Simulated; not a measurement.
# Sm2Ru5Ga9, a composed functional: a self-consistent calculation at fixed positions

Program: an electronic-structure code (development build), plane waves with its own PAW datasets. The cell is strained, with displaced atoms. It was generated, and needn't be a real material.

## Input

Lengths are in Å, energies in eV and positions fractional. Keys for the starting density, mixing and convergence are left out.

```yaml
crystal:
  lattice:
    - [0.001428, 6.018163, 0.001948]
    - [6.016006, 0.001428, -0.002081]
    - [3.011, 3.007659, -6.599142]
  atoms:
    - { symbol: Sm, position: [0.501985, 0.005434, 0.997168] }
    - { symbol: Sm, position: [0.998194, 0.498896, 0.019075] }
    - { symbol: Ru, position: [0.160917, 0.170806, 0.652716] }
    - { symbol: Ru, position: [0.850662, 0.842888, 0.35715] }
    - { symbol: Ru, position: [0.730469, 0.250207, 0.491327] }
    - { symbol: Ru, position: [0.233686, 0.740041, 0.511537] }
    - { symbol: Ru, position: [0.522233, 0.51783, 0.991413] }
    - { symbol: Ga, position: [0.423912, 0.430725, 0.703114] }
    - { symbol: Ga, position: [0.447668, 0.854522, 0.703086] }
    - { symbol: Ga, position: [0.834236, 0.850182, 0.714674] }
    - { symbol: Ga, position: [0.867553, 0.44435, 0.699808] }
    - { symbol: Ga, position: [0.562601, 0.12595, 0.314737] }
    - { symbol: Ga, position: [0.548835, 0.555998, 0.301501] }
    - { symbol: Ga, position: [0.150757, 0.570787, 0.299284] }
    - { symbol: Ga, position: [0.135045, 0.125724, 0.298576] }
    - { symbol: Ga, position: [0.984157, 0.989651, 0.012672] }
kpoints:
  mp_grid: { grid: [4, 4, 3], shift: [0.0, 0.0, 0.0] }
magnetization:
  spin_polarized: false
scf:
  occupations: { method: fermi_dirac, width: 0.122 }
  lower_state_search: "off"
hamiltonian:
  pseudopotentials: { kind: paw }
  xc: { exchange: { rpw86: 0.18, b88: 0.82 }, correlation: pbe }
basis:
  ecutwfc: 420
```

## Result

- Free energy: -80220.6032 eV per cell, -5013.7877 eV per atom (its zero depends on the PAW datasets)
- Energy extrapolated to zero smearing: -80219.6437 eV per cell
- Valence electrons: 229
- k-points at the start of the run: 26
- Spin: not polarised

Electrons near each atom are the smooth valence density's integral over a sphere (radii in Å: Sm 1.40, Ru 1.40, Ga 1.40). The spheres may overlap, only waves up to 11 Å⁻¹ are summed, and the values aren't ionic charges.

| Atom | Electrons |
|---|---|
| Sm 1 | 13.92 |
| Sm 2 | 13.92 |
| Ru 3 | 15.31 |
| Ru 4 | 15.51 |
| Ru 5 | 15.50 |
| Ru 6 | 15.54 |
| Ru 7 | 15.38 |
| Ga 8 | 12.54 |
| Ga 9 | 12.64 |
| Ga 10 | 12.71 |
| Ga 11 | 12.62 |
| Ga 12 | 12.68 |
| Ga 13 | 12.58 |
| Ga 14 | 12.60 |
| Ga 15 | 12.73 |
| Ga 16 | 12.49 |

Long-wave Fourier components of the smooth valence density, as its integral over the cell times exp(-iG·r), in electrons:

| h k l | d, Å | Re | Im |
|---|---|---|---|
| 0 0 1 | 6.599 | -20.9 | 0.02 |
| 1 0 0 | 5.477 | -1.86 | 2.11 |
| 0 1 1 | 5.476 | -5.07 | 0.02 |
| 1 0 1 | 5.474 | -4.45 | -0.74 |
| 0 1 0 | 5.473 | -1.40 | 3.28 |
| 1 1 1 | 4.256 | 4.56 | -13.4 |
| 1 -1 0 | 4.254 | 5.17 | 1.17 |
| 1 -1 -1 | 3.577 | 12.4 | -0.60 |
| 1 1 2 | 3.577 | 3.59 | 8.11 |
| 1 1 0 | 3.576 | 10.0 | 4.45 |
| 1 -1 1 | 3.574 | 7.65 | 2.89 |
| 1 0 -1 | 3.553 | -3.42 | 6.45 |
| 0 1 2 | 3.552 | -3.38 | 3.54 |
| 1 0 2 | 3.550 | -8.75 | -1.73 |

This state isn't known to be the ground state.
